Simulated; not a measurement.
# Br2Rb2F8, r2SCAN with spin-orbit coupling: a self-consistent calculation at fixed positions

Program: an electronic-structure code (development build), plane waves with its own PAW datasets. The cell matches entry 1556408 of the Crystallography Open Database, at 1.004 times its volume per atom.

## Input

Lengths are in Å, energies in eV and positions fractional. Keys for the starting density, mixing and convergence are left out.

```yaml
crystal:
  lattice:
    - [0.0, 6.307466, 0.0]
    - [6.307466, 0.0, 0.0]
    - [3.153733, 3.153733, -5.740564]
  atoms:
    - { symbol: Br, position: [0.5, 0.0, 0.0] }
    - { symbol: Br, position: [0.0, 0.5, 0.0] }
    - { symbol: Rb, position: [0.25, 0.25, 0.5] }
    - { symbol: Rb, position: [0.75, 0.75, 0.5] }
    - { symbol: F, position: [0.7667, 0.2667, 0.7668] }
    - { symbol: F, position: [0.2667, 0.4665, 0.7668] }
    - { symbol: F, position: [0.4665, 0.9665, 0.7668] }
    - { symbol: F, position: [0.9665, 0.7667, 0.7668] }
    - { symbol: F, position: [0.7333, 0.5335, 0.2332] }
    - { symbol: F, position: [0.2333, 0.7333, 0.2332] }
    - { symbol: F, position: [0.0335, 0.2333, 0.2332] }
    - { symbol: F, position: [0.5335, 0.0335, 0.2332] }
kpoints:
  mp_grid: { grid: [3, 3, 3], shift: [0.0, 0.0, 0.5] }
magnetization:
  noncollinear: true
  spin_orbit: true
scf:
  occupations: { method: fermi_dirac }
hamiltonian:
  pseudopotentials: { kind: paw_fr }
  xc: r2scan
basis:
  ecutwfc: 500
```

## Result

- Free energy: -18602.1122 eV per cell, -1550.1760 eV per atom (its zero depends on the PAW datasets)
- Energy extrapolated to zero smearing: -18602.1122 eV per cell
- Valence electrons: 88
- k-points at the start of the run: 6
- Spin: spinor wavefunctions, with every site's spin moment under 0.01 μB

Electrons near each atom are the smooth valence density's integral over a sphere (radii in Å: Br 1.40, Rb 1.40, F 0.96). The spheres may overlap, only waves up to 11 Å⁻¹ are summed, and the values aren't ionic charges.

| Atom | Electrons |
|---|---|
| Br 1 | 6.68 |
| Br 2 | 6.68 |
| Rb 3 | 7.47 |
| Rb 4 | 7.47 |
| F 5 | 6.71 |
| F 6 | 6.71 |
| F 7 | 6.71 |
| F 8 | 6.71 |
| F 9 | 6.71 |
| F 10 | 6.71 |
| F 11 | 6.71 |
| F 12 | 6.71 |

Long-wave Fourier components of the smooth valence density, as its integral over the cell times exp(-iG·r), in electrons:

| h k l | d, Å | Re | Im |
|---|---|---|---|
| 0 0 1 | 5.741 | 1.91 | 0.00 |
| 1 1 1 | 4.460 | -13.8 | 0.00 |
| 1 -1 0 | 4.460 | -13.8 | 0.00 |
| 1 1 0 | 3.522 | -18.3 | 0.00 |
| 1 1 2 | 3.522 | -18.3 | 0.00 |
| 1 -1 1 | 3.522 | -18.3 | 0.00 |
| 1 -1 -1 | 3.522 | -18.3 | 0.00 |
| 0 2 1 | 3.154 | 0.41 | 0.00 |
| 2 0 1 | 3.154 | 0.41 | 0.00 |
| 0 0 2 | 2.870 | -29.0 | 0.00 |
| 0 2 0 | 2.764 | -4.76 | 0.00 |
| 0 2 2 | 2.764 | -4.76 | 0.00 |
| 2 0 0 | 2.764 | -4.76 | 0.00 |
| 2 0 2 | 2.764 | -4.76 | 0.00 |

This state isn't known to be the ground state.
